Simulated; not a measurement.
# Na4B4, r2SCAN: a self-consistent calculation at fixed positions

Program: an electronic-structure code (development build), plane waves with its own PAW datasets. The cell is a known structure type with other elements put in, then strained and with its atoms displaced. It was generated, and needn't be a real material.

## Input

Lengths are in Å, energies in eV and positions fractional. Keys for the starting density, mixing and convergence are left out.

```yaml
crystal:
  lattice:
    - [4.501339, 0.197781, 0.008715]
    - [0.196919, 4.494382, -0.032737]
    - [2.137055, 0.057806, 4.974138]
  atoms:
    - { symbol: Na, position: [0.21013, 0.847418, 0.105189] }
    - { symbol: Na, position: [0.307488, 0.361067, 0.401608] }
    - { symbol: Na, position: [0.816812, 0.142198, 0.90584] }
    - { symbol: Na, position: [0.720385, 0.66843, 0.58974] }
    - { symbol: B, position: [0.19862, 0.841941, 0.608943] }
    - { symbol: B, position: [0.294073, 0.355973, 0.898557] }
    - { symbol: B, position: [0.785625, 0.129038, 0.4092] }
    - { symbol: B, position: [0.716575, 0.645627, 0.11564] }
kpoints:
  mp_grid: { grid: [5, 4, 4], shift: [0.5, 0.0, 0.5] }
magnetization:
  spin_polarized: false
scf:
  occupations: { method: gaussian, width: 0.0171 }
  lower_state_search: "off"
hamiltonian:
  pseudopotentials: { kind: paw }
  xc: r2scan
basis:
  ecutwfc: 500
```

## Result

- Free energy: -6566.1254 eV per cell, -820.7657 eV per atom (its zero depends on the PAW datasets)
- Energy extrapolated to zero smearing: -6566.1251 eV per cell
- Valence electrons: 48
- k-points at the start of the run: 40
- Spin: not polarised

Electrons near each atom are the smooth valence density's integral over a sphere (radii in Å: Na 1.40, B 1.15). The spheres may overlap, only waves up to 11 Å⁻¹ are summed, and the values aren't ionic charges.

| Atom | Electrons |
|---|---|
| Na 1 | 8.78 |
| Na 2 | 8.74 |
| Na 3 | 8.78 |
| Na 4 | 8.77 |
| B 5 | 2.31 |
| B 6 | 2.25 |
| B 7 | 2.29 |
| B 8 | 2.28 |

Long-wave Fourier components of the smooth valence density, as its integral over the cell times exp(-iG·r), in electrons:

| h k l | d, Å | Re | Im |
|---|---|---|---|
| 0 0 1 | 4.970 | -0.47 | -0.74 |
| 0 1 0 | 4.481 | 0.56 | 1.37 |
| 1 0 0 | 4.121 | 0.94 | 0.03 |
| 1 0 1 | 4.060 | -5.82 | 0.66 |
| 0 1 -1 | 3.353 | 9.91 | -1.70 |
| 0 1 1 | 3.304 | 10.5 | -0.15 |
| 1 1 0 | 3.173 | 5.39 | 1.31 |
| 1 1 1 | 3.124 | 16.6 | -2.58 |
| 1 -1 0 | 2.911 | 6.07 | 0.90 |
| 1 -1 1 | 2.905 | -16.6 | 1.29 |
| 1 0 -1 | 2.691 | 16.6 | -1.81 |
| 1 0 2 | 2.640 | 0.11 | 1.07 |
| 0 0 2 | 2.485 | 9.34 | -0.13 |
| 1 1 -1 | 2.375 | 11.0 | -0.75 |

This state isn't known to be the ground state.
